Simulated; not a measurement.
# O2CoNb, PBEsol +U: a self-consistent calculation at fixed positions

Program: an electronic-structure code (development build), plane waves with its own PAW datasets. The cell is a known structure type with other elements put in, at an estimated volume. It was generated, and needn't be a real material.

## Input

Lengths are in Å, energies in eV and positions fractional. Keys for the starting density, mixing and convergence are left out.

```yaml
crystal:
  lattice:
    - [0.0, 2.75555423, 0.0]
    - [2.5676759, -1.37777712, 0.0]
    - [-0.68150875, 1.37777712, -5.04478365]
  atoms:
    - { symbol: O, position: [0.278, 0.761, 0.205], spin: 0.0 }
    - { symbol: O, position: [0.722, 0.239, 0.795], spin: 0.0 }
    - { symbol: Co, position: [0.0, 0.0, 0.0], spin: 3.0 }
    - { symbol: Nb, position: [0.5, 0.5, 0.5], spin: 1.0 }
kpoints:
  mp_grid: { grid: [7, 7, 4], shift: [0.0, 0.0, 0.0] }
magnetization:
  spin_polarized: true
scf:
  occupations: { method: methfessel_paxton, width: 0.2671 }
hamiltonian:
  pseudopotentials: { kind: paw }
  xc: pbesol
  hubbard:
    projectors: all-electron-ortho-atomic
    sites:
      - { species: Co, l: d, u_eff: 4.17 }
      - { species: Nb, l: d, u_eff: 2.7 }
      - { species: O, l: p, u_eff: 0.0 }
    v: [{ species: [Co, O], l: [d, p], v: 1.27, r_cut: 2.256 }]
basis:
  ecutwfc: 420
```

## Result

- Free energy: -10704.6822 eV per cell, -2676.1705 eV per atom (its zero depends on the PAW datasets)
- Energy extrapolated to zero smearing: -10704.6840 eV per cell
- Valence electrons: 42
- k-points at the start of the run: 99
- Spin: collinear
- Total spin moment of the cell: about 1.5 μB

Electrons near each atom are the smooth valence density's integral over a sphere (radii in Å: O 0.95, Co 1.39, Nb 1.40). The spheres may overlap, only waves up to 11 Å⁻¹ are summed, and the values aren't ionic charges. The spin moments are the program's own, from other spheres that don't overlap.

| Atom | Electrons | Spin moment, μB |
|---|---|---|
| O 1 | 5.84 | 0.02 |
| O 2 | 5.84 | 0.02 |
| Co 3 | 18.00 | 0.90 |
| Nb 4 | 11.80 | 0.24 |

Long-wave Fourier components of the smooth valence density, as its integral over the cell times exp(-iG·r), in electrons:

| h k l | d, Å | Re | Im |
|---|---|---|---|
| 0 0 1 | 5.045 | 7.96 | 0.00 |
| 0 1 0 | 2.545 | 6.53 | 0.00 |
| 0 0 2 | 2.522 | 10.5 | 0.00 |
| 0 1 -1 | 2.405 | 9.21 | 0.00 |
| 1 0 0 | 2.391 | 4.79 | 0.00 |
| 1 -1 1 | 2.391 | 4.79 | 0.00 |
| 1 0 1 | 2.323 | 8.49 | 0.00 |
| 1 -1 0 | 2.323 | 8.49 | 0.00 |
| 0 1 1 | 2.159 | 20.9 | 0.00 |
| 1 0 -1 | 2.028 | 19.0 | 0.00 |
| 1 -1 2 | 2.028 | 19.0 | 0.00 |
| 0 1 -2 | 1.925 | 2.45 | 0.00 |
| 1 0 2 | 1.909 | 3.68 | 0.00 |
| 1 -1 -1 | 1.909 | 3.68 | 0.00 |

This state isn't known to be the ground state.
